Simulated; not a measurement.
# N4H8Mn2Cl2, a composed functional: a self-consistent calculation at fixed positions

Program: an electronic-structure code (development build), plane waves with its own PAW datasets. The cell is a crystal's, with a point defect. It was generated, and needn't be a real material.

## Input

Lengths are in Å, energies in eV and positions fractional. Keys for the starting density, mixing and convergence are left out.

```yaml
crystal:
  lattice:
    - [4.787943, 4.204382, 0.000343]
    - [4.757425, -4.169787, 0.028709]
    - [1.191981, 0.019008, -4.345517]
  atoms:
    - { symbol: "N", position: [0.253879, 0.844907, 0.619946] }
    - { symbol: "N", position: [0.149716, 0.745476, 0.393725] }
    - { symbol: "N", position: [0.761612, 0.146601, 0.38156] }
    - { symbol: "N", position: [0.839417, 0.246508, 0.605136] }
    - { symbol: H, position: [0.32571, 0.985344, 0.477363] }
    - { symbol: H, position: [0.020706, 0.680593, 0.51802] }
    - { symbol: H, position: [0.667982, 0.012617, 0.503851] }
    - { symbol: H, position: [0.986712, 0.337991, 0.481335] }
    - { symbol: Mn, position: [0.998942, 0.002505, 0.999502] }
    - { symbol: Cl, position: [0.268797, 0.276558, 0.99706] }
    - { symbol: Cl, position: [0.71436, 0.702452, 0.021468] }
    - { symbol: H, position: [0.377327, 0.733312, 0.718089] }
    - { symbol: H, position: [0.286674, 0.635477, 0.303588] }
    - { symbol: H, position: [0.630926, 0.276415, 0.289968] }
    - { symbol: H, position: [0.72554, 0.366968, 0.701115] }
    - { symbol: Mn, position: [0.857781, 0.567051, 0.411483] }
kpoints:
  mp_grid: { grid: [3, 3, 4], shift: [0.5, 0.0, 0.0] }
magnetization:
  spin_polarized: false
scf:
  occupations: { method: gaussian, width: 0.011 }
  lower_state_search: "off"
hamiltonian:
  pseudopotentials: { kind: paw }
  xc: { exchange: r2scan, correlation: pbesol }
basis:
  ecutwfc: 500
```

## Result

- Free energy: -11656.5068 eV per cell, -728.5317 eV per atom (its zero depends on the PAW datasets)
- Energy extrapolated to zero smearing: -11656.5068 eV per cell
- Valence electrons: 72
- k-points at the start of the run: 19
- Spin: not polarised

Electrons near each atom are the smooth valence density's integral over a sphere (radii in Å: N 1.02, H 0.66, Mn 1.40, Cl 1.28). The spheres may overlap, only waves up to 11 Å⁻¹ are summed, and the values aren't ionic charges.

| Atom | Electrons |
|---|---|
| N 1 | 5.17 |
| N 2 | 5.27 |
| N 3 | 5.23 |
| N 4 | 5.34 |
| H 5 | 0.84 |
| H 6 | 1.12 |
| H 7 | 0.84 |
| H 8 | 0.85 |
| Mn 9 | 13.99 |
| Cl 10 | 6.21 |
| Cl 11 | 6.33 |
| H 12 | 0.84 |
| H 13 | 0.81 |
| H 14 | 0.74 |
| H 15 | 0.91 |
| Mn 16 | 15.03 |

Long-wave Fourier components of the smooth valence density, as its integral over the cell times exp(-iG·r), in electrons:

| h k l | d, Å | Re | Im |
|---|---|---|---|
| 1 0 0 | 6.213 | 24.8 | 10.5 |
| 0 1 0 | 6.181 | 3.29 | 5.18 |
| 1 1 0 | 4.606 | 6.93 | -6.80 |
| 0 0 1 | 4.349 | -4.09 | -7.16 |
| 1 -1 0 | 4.187 | 2.49 | -11.3 |
| 1 0 1 | 3.912 | 6.53 | -12.4 |
| 0 1 1 | 3.882 | 18.6 | 1.22 |
| 1 1 1 | 3.679 | 6.83 | 9.35 |
| 0 1 -1 | 3.302 | 11.4 | -9.78 |
| 1 0 -1 | 3.293 | -5.99 | -3.66 |
| 2 0 0 | 3.106 | -8.53 | 10.3 |
| 0 2 0 | 3.090 | 1.45 | -9.31 |
| 1 -1 1 | 3.027 | 24.7 | 9.35 |
| 1 -1 -1 | 3.006 | 34.3 | 7.75 |

This state isn't known to be the ground state.
